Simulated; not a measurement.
# IrEu2Os8, r2SCAN: a self-consistent calculation at fixed positions

Program: an electronic-structure code (development build), plane waves with its own PAW datasets. The cell is a known structure type with other elements put in, then strained and with its atoms displaced. It was generated, and needn't be a real material.

## Input

Lengths are in Å, energies in eV and positions fractional. Keys for the starting density, mixing and convergence are left out.

```yaml
crystal:
  lattice:
    - [4.160359, -0.03588, -0.037496]
    - [-0.03588, 4.163442, -0.0242]
    - [-0.098097, -0.063313, 10.386539]
  atoms:
    - { symbol: Ir, position: [0.992944, 0.001656, 0.508383] }
    - { symbol: Eu, position: [0.007914, 0.993152, 0.810096] }
    - { symbol: Eu, position: [0.999589, 0.99484, 0.186809] }
    - { symbol: Os, position: [0.512259, 0.984226, 0.000818] }
    - { symbol: Os, position: [0.003534, 0.49553, 0.000614] }
    - { symbol: Os, position: [0.018809, 0.489033, 0.622163] }
    - { symbol: Os, position: [0.524181, 0.01126, 0.620314] }
    - { symbol: Os, position: [0.985007, 0.495102, 0.380325] }
    - { symbol: Os, position: [0.501066, 0.009382, 0.390106] }
    - { symbol: Os, position: [0.499774, 0.499665, 0.808863] }
    - { symbol: Os, position: [0.506965, 0.507921, 0.207918] }
kpoints:
  mp_grid: { grid: [4, 4, 2], shift: [0.0, 0.5, 0.0] }
magnetization:
  spin_polarized: false
scf:
  occupations: { method: methfessel_paxton, width: 0.1615 }
hamiltonian:
  pseudopotentials: { kind: paw }
  xc: r2scan
basis:
  ecutwfc: 500
```

## Result

- Free energy: -120666.4143 eV per cell, -10969.6740 eV per atom (its zero depends on the PAW datasets)
- Energy extrapolated to zero smearing: -120666.4163 eV per cell
- Valence electrons: 179
- k-points at the start of the run: 16
- Spin: not polarised

Electrons near each atom are the smooth valence density's integral over a sphere (radii in Å: Ir 1.40, Eu 1.40, Os 1.40). The spheres may overlap, only waves up to 11 Å⁻¹ are summed, and the values aren't ionic charges.

| Atom | Electrons |
|---|---|
| Ir 1 | 17.30 |
| Eu 2 | 15.22 |
| Eu 3 | 15.17 |
| Os 4 | 14.78 |
| Os 5 | 14.78 |
| Os 6 | 15.27 |
| Os 7 | 15.39 |
| Os 8 | 15.18 |
| Os 9 | 15.29 |
| Os 10 | 14.80 |
| Os 11 | 14.80 |

Long-wave Fourier components of the smooth valence density, as its integral over the cell times exp(-iG·r), in electrons:

| h k l | d, Å | Re | Im |
|---|---|---|---|
| 0 0 1 | 10.385 | -8.90 | 1.25 |
| 0 0 2 | 5.192 | 4.15 | -0.09 |
| 0 1 0 | 4.163 | 13.6 | -0.51 |
| 1 0 0 | 4.159 | 13.7 | 2.72 |
| 1 0 -1 | 3.886 | -11.2 | -1.86 |
| 0 1 -1 | 3.880 | -11.7 | 1.81 |
| 0 1 1 | 3.848 | -9.90 | 4.81 |
| 1 0 1 | 3.837 | -8.03 | -0.38 |
| 0 0 3 | 3.462 | -1.89 | 2.12 |
| 1 0 -2 | 3.276 | 10.3 | 4.16 |
| 0 1 -2 | 3.267 | 13.4 | 2.71 |
| 0 1 2 | 3.229 | 12.6 | -3.82 |
| 1 0 2 | 3.217 | 10.1 | -1.87 |
| 1 -1 0 | 2.968 | -6.95 | 2.86 |

This state isn't known to be the ground state.
